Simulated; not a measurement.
# Pd10In6, a composed functional: a self-consistent calculation at fixed positions

Program: an electronic-structure code (development build), plane waves with its own PAW datasets. The cell matches entry 1539292 of the Crystallography Open Database, at 1.006 times its volume per atom.

## Input

Lengths are in Å, energies in eV and positions fractional. Keys for the starting density, mixing and convergence are left out.

```yaml
crystal:
  lattice:
    - [11.042478, 0.0, 0.0]
    - [0.0, 5.611423, 0.0]
    - [0.0, 0.0, 4.247647]
  atoms:
    - { symbol: Pd, position: [0.23, 0.09, 0.0] }
    - { symbol: Pd, position: [0.77, 0.91, 0.0] }
    - { symbol: Pd, position: [0.73, 0.41, 0.0] }
    - { symbol: Pd, position: [0.27, 0.59, 0.0] }
    - { symbol: In, position: [0.15, 0.34, 0.5] }
    - { symbol: In, position: [0.85, 0.66, 0.5] }
    - { symbol: In, position: [0.65, 0.16, 0.5] }
    - { symbol: In, position: [0.35, 0.84, 0.5] }
    - { symbol: Pd, position: [0.0, 0.5, 0.0] }
    - { symbol: Pd, position: [0.5, 0.0, 0.0] }
    - { symbol: Pd, position: [0.39, 0.32, 0.5] }
    - { symbol: Pd, position: [0.61, 0.68, 0.5] }
    - { symbol: Pd, position: [0.89, 0.18, 0.5] }
    - { symbol: Pd, position: [0.11, 0.82, 0.5] }
    - { symbol: In, position: [0.0, 0.0, 0.0] }
    - { symbol: In, position: [0.5, 0.5, 0.0] }
kpoints:
  mp_grid: { grid: [2, 3, 4], shift: [0.0, 0.5, 0.0] }
magnetization:
  spin_polarized: false
scf:
  occupations: { method: fermi_dirac }
  lower_state_search: "off"
hamiltonian:
  pseudopotentials: { kind: paw }
  xc: { exchange: { pbe: 0.76, rpbe: 0.24 }, correlation: pbe }
basis:
  ecutwfc: 420
```

## Result

- Free energy: -103353.7336 eV per cell, -6459.6084 eV per atom (its zero depends on the PAW datasets)
- Energy extrapolated to zero smearing: -103353.6695 eV per cell
- Valence electrons: 258
- k-points at the start of the run: 12
- Spin: not polarised

Electrons near each atom are the smooth valence density's integral over a sphere (radii in Å: Pd 1.40, In 1.40). The spheres may overlap, only waves up to 11 Å⁻¹ are summed, and the values aren't ionic charges.

| Atom | Electrons |
|---|---|
| Pd 1 | 17.40 |
| Pd 2 | 17.40 |
| Pd 3 | 17.40 |
| Pd 4 | 17.40 |
| In 5 | 11.63 |
| In 6 | 11.63 |
| In 7 | 11.63 |
| In 8 | 11.63 |
| Pd 9 | 17.28 |
| Pd 10 | 17.28 |
| Pd 11 | 17.40 |
| Pd 12 | 17.40 |
| Pd 13 | 17.40 |
| Pd 14 | 17.40 |
| In 15 | 11.80 |
| In 16 | 11.80 |

Long-wave Fourier components of the smooth valence density, as its integral over the cell times exp(-iG·r), in electrons:

| h k l | d, Å | Re | Im |
|---|---|---|---|
| 2 0 0 | 5.521 | -9.45 | 0.00 |
| 1 1 0 | 5.003 | 3.67 | 0.00 |
| 1 -1 0 | 5.003 | 3.67 | 0.00 |
| 0 0 1 | 4.248 | 9.63 | 0.00 |
| 2 1 0 | 3.936 | 12.4 | 0.00 |
| 2 -1 0 | 3.936 | -12.4 | 0.00 |
| 2 0 1 | 3.367 | -6.44 | 0.00 |
| 2 0 -1 | 3.367 | -6.44 | 0.00 |
| 1 1 1 | 3.238 | -9.44 | 0.00 |
| 1 1 -1 | 3.238 | -9.44 | 0.00 |
| 1 -1 1 | 3.238 | -9.44 | 0.00 |
| 1 -1 -1 | 3.238 | -9.44 | 0.00 |
| 3 1 0 | 3.078 | -17.3 | 0.00 |
| 3 -1 0 | 3.078 | -17.3 | 0.00 |

This state isn't known to be the ground state.
